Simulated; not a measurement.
# Cs4Sn2As4, r2SCAN: a self-consistent calculation at fixed positions

Program: an electronic-structure code (development build), plane waves with its own PAW datasets. The cell is strained, with displaced atoms. It was generated, and needn't be a real material.

## Input

Lengths are in Å, energies in eV and positions fractional. Keys for the starting density, mixing and convergence are left out.

```yaml
crystal:
  lattice:
    - [0.015847, 0.040932, 6.886167]
    - [7.760306, -3.999171, 3.437024]
    - [7.578731, 3.685053, -3.403618]
  atoms:
    - { symbol: Cs, position: [0.321831, 0.011158, 0.68179] }
    - { symbol: Cs, position: [0.659598, 0.983696, 0.311638] }
    - { symbol: Cs, position: [0.155146, 0.694572, 0.010993] }
    - { symbol: Cs, position: [0.848991, 0.304556, 0.995843] }
    - { symbol: Sn, position: [0.255048, 0.496355, 0.501159] }
    - { symbol: Sn, position: [0.750772, 0.502013, 0.504232] }
    - { symbol: As, position: [0.33298, 0.764677, 0.424005] }
    - { symbol: As, position: [0.681864, 0.224494, 0.576091] }
    - { symbol: As, position: [0.17549, 0.420699, 0.769484] }
    - { symbol: As, position: [0.826202, 0.577682, 0.226884] }
kpoints:
  mp_grid: { grid: [4, 3, 3], shift: [0.5, 0.5, 0.5] }
magnetization:
  spin_polarized: false
scf:
  occupations: { method: fermi_dirac, width: 0.01 }
  lower_state_search: "off"
hamiltonian:
  pseudopotentials: { kind: paw }
  xc: r2scan
basis:
  ecutwfc: 500
```

## Result

- Free energy: -54285.0064 eV per cell, -5428.5006 eV per atom (its zero depends on the PAW datasets)
- Energy extrapolated to zero smearing: -54285.0064 eV per cell
- Valence electrons: 124
- k-points at the start of the run: 18
- Spin: not polarised

Electrons near each atom are the smooth valence density's integral over a sphere (radii in Å: Cs 1.40, Sn 1.40, As 1.40). The spheres may overlap, only waves up to 11 Å⁻¹ are summed, and the values aren't ionic charges.

| Atom | Electrons |
|---|---|
| Cs 1 | 6.68 |
| Cs 2 | 6.68 |
| Cs 3 | 6.68 |
| Cs 4 | 6.68 |
| Sn 5 | 12.28 |
| Sn 6 | 12.30 |
| As 7 | 14.07 |
| As 8 | 14.01 |
| As 9 | 14.10 |
| As 10 | 14.06 |

Long-wave Fourier components of the smooth valence density, as its integral over the cell times exp(-iG·r), in electrons:

| h k l | d, Å | Re | Im |
|---|---|---|---|
| 0 1 1 | 7.664 | 36.1 | 0.15 |
| 0 1 0 | 7.014 | -36.5 | 0.08 |
| 0 0 1 | 6.781 | -37.1 | 0.05 |
| 1 1 0 | 6.293 | 0.19 | -0.91 |
| 1 0 -1 | 6.270 | 0.40 | -0.91 |
| 1 0 0 | 5.170 | 0.68 | 0.08 |
| 1 1 -1 | 5.108 | -0.61 | -0.25 |
| 0 2 1 | 4.346 | -25.5 | 1.37 |
| 1 -1 -1 | 4.335 | 23.9 | -2.07 |
| 1 2 0 | 4.314 | 25.2 | -0.05 |
| 1 1 1 | 4.238 | -24.6 | 0.88 |
| 1 0 -2 | 4.191 | -25.3 | 1.90 |
| 0 1 2 | 4.181 | -23.9 | 0.34 |
| 1 2 1 | 4.113 | -0.68 | 1.28 |

This state isn't known to be the ground state.
